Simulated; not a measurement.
# NbF4As, LDA: a self-consistent calculation at fixed positions

Program: an electronic-structure code (development build), plane waves with its own PAW datasets. The cell is a crystal's, with a point defect. It was generated, and needn't be a real material.

## Input

Lengths are in Å, energies in eV and positions fractional. Keys for the starting density, mixing and convergence are left out.

```yaml
crystal:
  lattice:
    - [0.099515, 4.412436, -0.005122]
    - [4.429567, 0.099515, 0.000971]
    - [2.263575, 2.261072, -4.476984]
  atoms:
    - { symbol: Nb, position: [0.957125, 0.989657, 0.047232] }
    - { symbol: F, position: [0.588828, 0.01729, 0.009696] }
    - { symbol: F, position: [0.010304, 0.555339, 0.005298] }
    - { symbol: F, position: [0.190083, 0.166101, 0.611134] }
    - { symbol: F, position: [0.776804, 0.824999, 0.422844] }
    - { symbol: As, position: [0.213929, 0.691495, 0.49959] }
kpoints:
  mp_grid: { grid: [5, 5, 4], shift: [0.5, 0.0, 0.5] }
magnetization:
  spin_polarized: false
scf:
  occupations: { method: fermi_dirac }
  lower_state_search: "off"
hamiltonian:
  pseudopotentials: { kind: paw }
  xc: lda
basis:
  ecutwfc: 420
```

## Result

- Free energy: -12386.4671 eV per cell, -2064.4112 eV per atom (its zero depends on the PAW datasets)
- Energy extrapolated to zero smearing: -12386.4084 eV per cell
- Valence electrons: 56
- k-points at the start of the run: 50
- Spin: not polarised

Electrons near each atom are the smooth valence density's integral over a sphere (radii in Å: Nb 1.40, F 0.96, As 1.40). The spheres may overlap, only waves up to 11 Å⁻¹ are summed, and the values aren't ionic charges.

| Atom | Electrons |
|---|---|
| Nb 1 | 13.00 |
| F 2 | 6.87 |
| F 3 | 6.70 |
| F 4 | 6.73 |
| F 5 | 6.91 |
| As 6 | 13.94 |

Long-wave Fourier components of the smooth valence density, as its integral over the cell times exp(-iG·r), in electrons:

| h k l | d, Å | Re | Im |
|---|---|---|---|
| 0 0 1 | 4.475 | -1.16 | -2.21 |
| 0 1 0 | 3.968 | 10.3 | 13.0 |
| 0 1 1 | 3.967 | 13.9 | -11.6 |
| 1 0 1 | 3.959 | 10.7 | 14.0 |
| 1 0 0 | 3.951 | 15.0 | -5.98 |
| 1 1 1 | 3.196 | 0.31 | 0.85 |
| 1 -1 0 | 3.056 | -2.93 | 4.50 |
| 1 1 2 | 2.603 | -3.92 | 10.2 |
| 1 1 0 | 2.599 | -2.58 | 11.1 |
| 1 -1 1 | 2.526 | -1.38 | -0.30 |
| 1 -1 -1 | 2.521 | -4.38 | 0.09 |
| 0 1 -1 | 2.474 | -0.32 | -6.03 |
| 1 0 2 | 2.474 | 0.48 | -6.83 |
| 0 1 2 | 2.473 | -4.11 | 7.23 |

This state isn't known to be the ground state.
